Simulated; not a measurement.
# Mn2V2As2, PBE: a self-consistent calculation at fixed positions

Program: an electronic-structure code (development build), plane waves with its own PAW datasets. The cell is strained, with displaced atoms. It was generated, and needn't be a real material.

## Input

Lengths are in Å, energies in eV and positions fractional. Keys for the starting density, mixing and convergence are left out.

```yaml
crystal:
  lattice:
    - [3.716174, 0.008268, 0.001243]
    - [0.008268, 3.68613, 0.004538]
    - [0.002165, 0.007905, 6.438516]
  atoms:
    - { symbol: Mn, position: [0.023111, 0.491412, 0.373598], spin: 4.5, spin_axis: [0.00034, 0.00123, 1.0] }
    - { symbol: Mn, position: [0.604873, 0.074169, 0.640112], spin: -4.5, spin_axis: [0.00034, 0.00123, 1.0] }
    - { symbol: V, position: [0.036997, 0.050021, 0.980042], spin: 2, spin_axis: [0.00034, 0.00123, 1.0] }
    - { symbol: V, position: [0.52015, 0.495652, 0.921181], spin: -2, spin_axis: [0.00034, 0.00123, 1.0] }
    - { symbol: As, position: [0.032661, 0.473073, 0.706311] }
    - { symbol: As, position: [0.531824, 0.045702, 0.236512] }
kpoints:
  mp_grid: { grid: [5, 5, 3], shift: [0.5, 0.5, 0.5] }
magnetization:
  noncollinear: true
  spin_orbit: false
scf:
  occupations: { method: fermi_dirac }
hamiltonian:
  pseudopotentials: { kind: paw }
  xc: pbe
basis:
  ecutwfc: 420
```

## Result

- Free energy: -23334.2227 eV per cell, -3889.0371 eV per atom (its zero depends on the PAW datasets)
- Energy extrapolated to zero smearing: -23334.1515 eV per cell
- Valence electrons: 86
- k-points at the start of the run: 38
- Spin: spinor wavefunctions
- Total spin moment of the cell: about (0.0, 0.0, 1.1) μB

Electrons near each atom are the smooth valence density's integral over a sphere (radii in Å: Mn 1.40, V 1.40, As 1.40). The spheres may overlap, only waves up to 11 Å⁻¹ are summed, and the values aren't ionic charges. The spin moments are the program's own, under a smooth weight round each atom that overlaps its neighbours', so an atom can show some of a neighbour's spin and they needn't add up to the total.

| Atom | Electrons | Spin moment (x, y, z), μB |
|---|---|---|
| Mn 1 | 14.47 | 0.00, 0.00, 3.07 |
| Mn 2 | 14.74 | 0.00, 0.00, -2.45 |
| V 3 | 12.58 | 0.00, 0.00, -0.07 |
| V 4 | 12.75 | 0.00, 0.00, 0.39 |
| As 5 | 15.09 | 0.00, 0.00, 0.02 |
| As 6 | 14.36 | 0.00, 0.00, 0.02 |

Long-wave Fourier components of the smooth valence density, as its integral over the cell times exp(-iG·r), in electrons:

| h k l | d, Å | Re | Im |
|---|---|---|---|
| 0 0 1 | 6.439 | 0.99 | 7.38 |
| 1 0 0 | 3.716 | 2.10 | 4.43 |
| 0 1 0 | 3.686 | -2.00 | -14.3 |
| 1 0 1 | 3.219 | -7.34 | -0.61 |
| 0 0 2 | 3.219 | -8.26 | 2.50 |
| 1 0 -1 | 3.218 | -2.54 | -6.28 |
| 0 1 1 | 3.202 | 8.25 | -7.21 |
| 0 1 -1 | 3.196 | 3.07 | 8.77 |
| 1 1 0 | 2.623 | -16.9 | 9.44 |
| 1 -1 0 | 2.611 | -21.4 | 5.74 |
| 1 0 2 | 2.434 | 10.9 | 6.29 |
| 1 0 -2 | 2.432 | -0.53 | -11.0 |
| 1 1 1 | 2.431 | 21.2 | -2.86 |
| 0 1 2 | 2.428 | -3.58 | -15.7 |

This state isn't known to be the ground state.
